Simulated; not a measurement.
# Ga12Y2, PBEsol: a self-consistent calculation at fixed positions

Program: an electronic-structure code (development build), plane waves with its own PAW datasets. The cell is a known structure type with other elements put in, at an estimated volume, with no exact symmetry. It was generated, and needn't be a real material.

## Input

Lengths are in Å, energies in eV and positions fractional. Keys for the starting density, mixing and convergence are left out.

```yaml
crystal:
  lattice:
    - [5.78039597, -0.09454312, -0.02967544]
    - [-0.09454312, 6.13347737, -0.0113724]
    - [-0.03767, -0.01443572, 7.61461484]
  atoms:
    - { symbol: Ga, position: [0.989258, 0.972384, 0.168885] }
    - { symbol: Ga, position: [0.989145, 0.007374, 0.836817] }
    - { symbol: Ga, position: [0.497882, 0.500108, 0.842753] }
    - { symbol: Ga, position: [0.502113, 0.49277, 0.163146] }
    - { symbol: Ga, position: [0.688093, 0.190685, 0.34433] }
    - { symbol: Ga, position: [0.809002, 0.659101, 0.348236] }
    - { symbol: Ga, position: [0.299059, 0.809154, 0.350608] }
    - { symbol: Ga, position: [0.168315, 0.308435, 0.360017] }
    - { symbol: Ga, position: [0.690833, 0.805698, 0.637572] }
    - { symbol: Ga, position: [0.8258, 0.340782, 0.638385] }
    - { symbol: Ga, position: [0.308671, 0.178792, 0.653069] }
    - { symbol: Ga, position: [0.183746, 0.67342, 0.645802] }
    - { symbol: "Y", position: [0.002431, 0.503425, 0.999822] }
    - { symbol: "Y", position: [0.50658, 0.993219, 0.983295] }
kpoints:
  mp_grid: { grid: [3, 3, 3], shift: [0.0, 0.5, 0.0] }
magnetization:
  spin_polarized: false
scf:
  occupations: { method: gaussian, width: 0.2971 }
  lower_state_search: "off"
hamiltonian:
  pseudopotentials: { kind: paw }
  xc: pbesol
basis:
  ecutwfc: 420
```

## Result

- Free energy: -52513.1118 eV per cell, -3750.9366 eV per atom (its zero depends on the PAW datasets)
- Energy extrapolated to zero smearing: -52513.0475 eV per cell
- Valence electrons: 178
- k-points at the start of the run: 14
- Spin: not polarised

Electrons near each atom are the smooth valence density's integral over a sphere (radii in Å: Ga 1.40, Y 1.40). The spheres may overlap, only waves up to 11 Å⁻¹ are summed, and the values aren't ionic charges.

| Atom | Electrons |
|---|---|
| Ga 1 | 12.25 |
| Ga 2 | 12.20 |
| Ga 3 | 12.26 |
| Ga 4 | 12.27 |
| Ga 5 | 12.05 |
| Ga 6 | 12.15 |
| Ga 7 | 12.04 |
| Ga 8 | 12.03 |
| Ga 9 | 12.04 |
| Ga 10 | 12.01 |
| Ga 11 | 12.10 |
| Ga 12 | 12.04 |
| Y 13 | 8.89 |
| Y 14 | 8.85 |

Long-wave Fourier components of the smooth valence density, as its integral over the cell times exp(-iG·r), in electrons:

| h k l | d, Å | Re | Im |
|---|---|---|---|
| 0 0 1 | 7.614 | -14.5 | -0.46 |
| 0 1 0 | 6.131 | -4.85 | 1.42 |
| 1 0 0 | 5.778 | 3.53 | 1.88 |
| 0 1 -1 | 4.785 | 1.63 | 0.27 |
| 0 1 1 | 4.766 | 2.94 | 1.28 |
| 1 0 -1 | 4.625 | -5.49 | 1.62 |
| 1 0 1 | 4.580 | -0.88 | -0.27 |
| 1 -1 0 | 4.273 | 13.9 | -2.10 |
| 1 1 0 | 4.140 | 13.6 | -1.41 |
| 0 0 2 | 3.807 | -27.4 | 1.39 |
| 1 -1 -1 | 3.734 | 18.5 | -0.71 |
| 1 -1 1 | 3.719 | 13.0 | 2.06 |
| 1 1 -1 | 3.652 | 15.3 | 9.59 |
| 1 1 1 | 3.622 | 17.6 | 0.62 |

This state isn't known to be the ground state.
